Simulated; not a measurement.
# AlCu2Mn, a composed functional: a self-consistent calculation at fixed positions

Program: an electronic-structure code (development build), plane waves with its own PAW datasets. The cell matches entry 5910083 of the Crystallography Open Database, at 1.010 times its volume per atom.

## Input

Lengths are in Å, energies in eV and positions fractional. Keys for the starting density, mixing and convergence are left out.

```yaml
crystal:
  lattice:
    - [0.0, 2.985328, 2.985328]
    - [2.985328, 0.0, 2.985328]
    - [2.985328, 2.985328, 0.0]
  atoms:
    - { symbol: Al, position: [0.0, 0.0, 0.0] }
    - { symbol: Cu, position: [0.25, 0.25, 0.25] }
    - { symbol: Cu, position: [0.75, 0.75, 0.75] }
    - { symbol: Mn, position: [0.5, 0.5, 0.5] }
kpoints:
  mp_grid: { grid: [3, 3, 3], shift: [0, 0, 0] }
magnetization:
  spin_polarized: false
scf:
  occupations: { method: fermi_dirac }
hamiltonian:
  pseudopotentials: { kind: paw }
  xc: { preset: r2scan0, exx: 0.152 }
basis:
  ecutwfc: 500
```

## Result

The hybrid ran on the mesh above. Its free energy and density were then corrected to a 5×5×5 mesh, by adding the change that an r2SCAN run showed between the two meshes.

- Free energy: -17700.1520 eV per cell, -4425.0380 eV per atom (its zero depends on the PAW datasets)
- Valence electrons: 56
- k-points at the start of the run: 4
- Spin: not polarised

Electrons near each atom are the smooth valence density's integral over a sphere (radii in Å: Al 1.40, Cu 1.40, Mn 1.40). The spheres may overlap, only waves up to 11 Å⁻¹ are summed, and the values aren't ionic charges.

| Atom | Electrons |
|---|---|
| Al 1 | 2.27 |
| Cu 2 | 18.84 |
| Cu 3 | 18.84 |
| Mn 4 | 14.54 |

Long-wave Fourier components of the smooth valence density, as its integral over the cell times exp(-iG·r), in electrons:

| h k l | d, Å | Re | Im |
|---|---|---|---|
| 1 1 1 | 3.447 | -10.5 | 0.00 |
| 0 0 1 | 3.447 | -10.5 | 0.00 |
| 0 1 0 | 3.447 | -10.5 | 0.00 |
| 1 0 0 | 3.447 | -10.5 | 0.00 |
| 0 1 1 | 2.985 | -18.3 | 0.00 |
| 1 0 1 | 2.985 | -18.3 | 0.00 |
| 1 1 0 | 2.985 | -18.3 | 0.00 |
| 1 2 1 | 2.111 | 31.5 | 0.00 |
| 2 1 1 | 2.111 | 31.5 | 0.00 |
| 1 1 2 | 2.111 | 31.5 | 0.00 |
| 1 -1 0 | 2.111 | 31.5 | 0.00 |
| 0 1 -1 | 2.111 | 31.5 | 0.00 |
| 1 0 -1 | 2.111 | 31.5 | 0.00 |
| 1 2 2 | 1.800 | -6.84 | 0.00 |

This state isn't known to be the ground state.
